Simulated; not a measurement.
# PtZn2Br6, PBE: a self-consistent calculation at fixed positions

Program: an electronic-structure code (development build), plane waves with its own PAW datasets. The cell is a known structure type with other elements put in, at an estimated volume. It was generated, and needn't be a real material.

## Input

Lengths are in Å, energies in eV and positions fractional. Keys for the starting density, mixing and convergence are left out.

```yaml
crystal:
  lattice:
    - [0.0, 4.830882, 4.830882]
    - [4.830882, 0.0, 4.830882]
    - [4.830882, 4.830882, 0.0]
  atoms:
    - { symbol: Pt, position: [0.0, 0.0, 0.0] }
    - { symbol: Zn, position: [0.25, 0.25, 0.25] }
    - { symbol: Zn, position: [0.75, 0.75, 0.75] }
    - { symbol: Br, position: [0.76, 0.24, 0.24] }
    - { symbol: Br, position: [0.24, 0.76, 0.24] }
    - { symbol: Br, position: [0.24, 0.76, 0.76] }
    - { symbol: Br, position: [0.76, 0.24, 0.76] }
    - { symbol: Br, position: [0.24, 0.24, 0.76] }
    - { symbol: Br, position: [0.76, 0.76, 0.24] }
kpoints:
  mp_grid: { grid: [3, 3, 3], shift: [0.0, 0.0, 0.0] }
magnetization:
  spin_polarized: false
scf:
  occupations: { method: fermi_dirac, width: 0.0311 }
  lower_state_search: "off"
hamiltonian:
  pseudopotentials: { kind: paw }
  xc: pbe
basis:
  ecutwfc: 420
```

## Result

- Free energy: -35859.4714 eV per cell, -3984.3857 eV per atom (its zero depends on the PAW datasets)
- Energy extrapolated to zero smearing: -35859.4661 eV per cell
- Valence electrons: 84
- k-points at the start of the run: 4
- Spin: not polarised

Electrons near each atom are the smooth valence density's integral over a sphere (radii in Å: Pt 1.40, Zn 1.40, Br 1.40). The spheres may overlap, only waves up to 11 Å⁻¹ are summed, and the values aren't ionic charges.

| Atom | Electrons |
|---|---|
| Pt 1 | 17.68 |
| Zn 2 | 10.63 |
| Zn 3 | 10.63 |
| Br 4 | 6.19 |
| Br 5 | 6.19 |
| Br 6 | 6.19 |
| Br 7 | 6.19 |
| Br 8 | 6.19 |
| Br 9 | 6.19 |

Long-wave Fourier components of the smooth valence density, as its integral over the cell times exp(-iG·r), in electrons:

| h k l | d, Å | Re | Im |
|---|---|---|---|
| 0 0 1 | 5.578 | 17.3 | 0.00 |
| 0 1 0 | 5.578 | 17.3 | 0.00 |
| 1 0 0 | 5.578 | 17.3 | 0.00 |
| 1 1 1 | 5.578 | 17.3 | 0.00 |
| 0 1 1 | 4.831 | 4.04 | 0.00 |
| 1 0 1 | 4.831 | 4.04 | 0.00 |
| 1 1 0 | 4.831 | 4.04 | 0.00 |
| 0 1 -1 | 3.416 | 22.6 | 0.00 |
| 1 0 -1 | 3.416 | 22.6 | 0.00 |
| 1 1 2 | 3.416 | 22.6 | 0.00 |
| 1 2 1 | 3.416 | 22.6 | 0.00 |
| 1 -1 0 | 3.416 | 22.6 | 0.00 |
| 2 1 1 | 3.416 | 22.6 | 0.00 |
| 0 1 2 | 2.913 | 10.2 | 0.00 |

This state isn't known to be the ground state.
